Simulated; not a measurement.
# Gd4Mg8, r2SCAN: a self-consistent calculation at fixed positions

Program: an electronic-structure code (development build), plane waves with its own PAW datasets. The cell is a known structure type with other elements put in, at an estimated volume. It was generated, and needn't be a real material.

## Input

Lengths are in Å, energies in eV and positions fractional. Keys for the starting density, mixing and convergence are left out.

```yaml
crystal:
  lattice:
    - [3.148194, 5.452829, 0.0]
    - [-3.148194, 5.452829, 0.0]
    - [0.0, 0.0, 10.182439]
  atoms:
    - { symbol: Gd, position: [0.3333, 0.3334, 0.063] }
    - { symbol: Gd, position: [0.6666, 0.6667, 0.563] }
    - { symbol: Gd, position: [0.3333, 0.3334, 0.437] }
    - { symbol: Gd, position: [0.6667, 0.6667, 0.937] }
    - { symbol: Mg, position: [0.0, 0.0, 0.0] }
    - { symbol: Mg, position: [0.0, 0.0, 0.5] }
    - { symbol: Mg, position: [0.833, 0.833, 0.25] }
    - { symbol: Mg, position: [0.167, 0.666, 0.75] }
    - { symbol: Mg, position: [0.334, 0.833, 0.25] }
    - { symbol: Mg, position: [0.167, 0.167, 0.75] }
    - { symbol: Mg, position: [0.833, 0.334, 0.25] }
    - { symbol: Mg, position: [0.666, 0.167, 0.75] }
kpoints:
  mp_grid: { grid: [4, 4, 2], shift: [0.0, 0.0, 0.5] }
magnetization:
  spin_polarized: false
scf:
  occupations: { method: methfessel_paxton, width: 0.1101 }
  lower_state_search: standard
hamiltonian:
  pseudopotentials: { kind: paw }
  xc: r2scan
basis:
  ecutwfc: 500
```

## Result

- Free energy: -52765.6953 eV per cell, -4397.1413 eV per atom (its zero depends on the PAW datasets)
- Energy extrapolated to zero smearing: -52765.7021 eV per cell
- Valence electrons: 152
- k-points at the start of the run: 10
- Spin: not polarised

Electrons near each atom are the smooth valence density's integral over a sphere (radii in Å: Gd 1.40, Mg 1.40). The spheres may overlap, only waves up to 11 Å⁻¹ are summed, and the values aren't ionic charges.

| Atom | Electrons |
|---|---|
| Gd 1 | 15.76 |
| Gd 2 | 15.76 |
| Gd 3 | 15.76 |
| Gd 4 | 15.76 |
| Mg 5 | 8.86 |
| Mg 6 | 8.86 |
| Mg 7 | 8.86 |
| Mg 8 | 8.86 |
| Mg 9 | 8.86 |
| Mg 10 | 8.86 |
| Mg 11 | 8.86 |
| Mg 12 | 8.86 |

Long-wave Fourier components of the smooth valence density, as the integral over the cell of the density times exp(-iG·r), in electrons:

| h k l | d, Å | Re | Im |
|---|---|---|---|
| 0 1 0 | 5.453 | -3.44 | 0.01 |
| 1 0 0 | 5.453 | -3.43 | 0.00 |
| 1 1 0 | 5.453 | -3.43 | 0.00 |
| 0 0 2 | 5.091 | 6.13 | 0.00 |
| 0 1 1 | 4.807 | -4.07 | 0.01 |
| 0 1 -1 | 4.807 | 4.07 | -0.01 |
| 1 0 1 | 4.807 | -4.07 | 0.00 |
| 1 0 -1 | 4.807 | 4.08 | 0.01 |
| 1 1 1 | 4.807 | 4.07 | 0.00 |
| 1 1 -1 | 4.807 | -4.08 | 0.01 |
| 0 1 2 | 3.721 | -9.35 | 0.01 |
| 0 1 -2 | 3.721 | -9.35 | 0.01 |
| 1 0 2 | 3.721 | -9.35 | 0.00 |
| 1 0 -2 | 3.721 | -9.34 | -0.01 |

This state isn't known to be the ground state. Spin polarisation was switched off, and a magnetic state may lie much lower.
